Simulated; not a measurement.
# MgPd, r2SCANh: a self-consistent calculation at fixed positions

Program: an electronic-structure code (development build), plane waves with its own PAW datasets. The cell is a known structure type with other elements put in, at an estimated volume. It was generated, and needn't be a real material.

## Input

Lengths are in Å, energies in eV and positions fractional. Keys for the starting density, mixing and convergence are left out.

```yaml
crystal:
  lattice:
    - [0.0, 2.325416, 2.325416]
    - [2.325416, 0.0, 2.325416]
    - [2.325416, 2.325416, 0.0]
  atoms:
    - { symbol: Mg, position: [0.0, 0.0, 0.0] }
    - { symbol: Pd, position: [0.5, 0.5, 0.5], spin: 1.0 }
kpoints:
  mp_grid: { grid: [4, 4, 4], shift: [0, 0, 0] }
magnetization:
  spin_polarized: true
scf:
  occupations: { method: fermi_dirac }
hamiltonian:
  pseudopotentials: { kind: paw }
  xc: r2scanh
basis:
  ecutwfc: 500
```

## Result

The hybrid ran on the mesh above. Its free energy and density were then corrected to a 7×7×7 mesh, by adding the change that an r2SCAN run showed between the two meshes.

- Free energy: -8910.8429 eV per cell, -4455.4214 eV per atom (its zero depends on the PAW datasets)
- Valence electrons: 28
- k-points at the start of the run: 8
- Spin: collinear, with every site's spin moment under 0.01 μB

Electrons near each atom are the smooth valence density's integral over a sphere (radii in Å: Mg 1.40, Pd 1.40). The spheres may overlap, only waves up to 11 Å⁻¹ are summed, and the values aren't ionic charges.

| Atom | Electrons |
|---|---|
| Mg 1 | 10.20 |
| Pd 2 | 17.78 |

Long-wave Fourier components of the smooth valence density, as its integral over the cell times exp(-iG·r), in electrons:

| h k l | d, Å | Re | Im |
|---|---|---|---|
| 0 0 1 | 2.685 | -3.89 | 0.00 |
| 0 1 0 | 2.685 | -3.89 | 0.00 |
| 1 0 0 | 2.685 | -3.89 | 0.00 |
| 1 1 1 | 2.685 | -3.89 | 0.00 |
| 0 1 1 | 2.325 | 15.3 | 0.00 |
| 1 0 1 | 2.325 | 15.3 | 0.00 |
| 1 1 0 | 2.325 | 15.3 | 0.00 |
| 0 1 -1 | 1.644 | 10.2 | 0.00 |
| 1 0 -1 | 1.644 | 10.2 | 0.00 |
| 1 1 2 | 1.644 | 10.2 | 0.00 |
| 1 -1 0 | 1.644 | 10.2 | 0.00 |
| 1 2 1 | 1.644 | 10.2 | 0.00 |
| 2 1 1 | 1.644 | 10.2 | 0.00 |
| 0 1 2 | 1.402 | 0.75 | 0.00 |

This state isn't known to be the ground state.
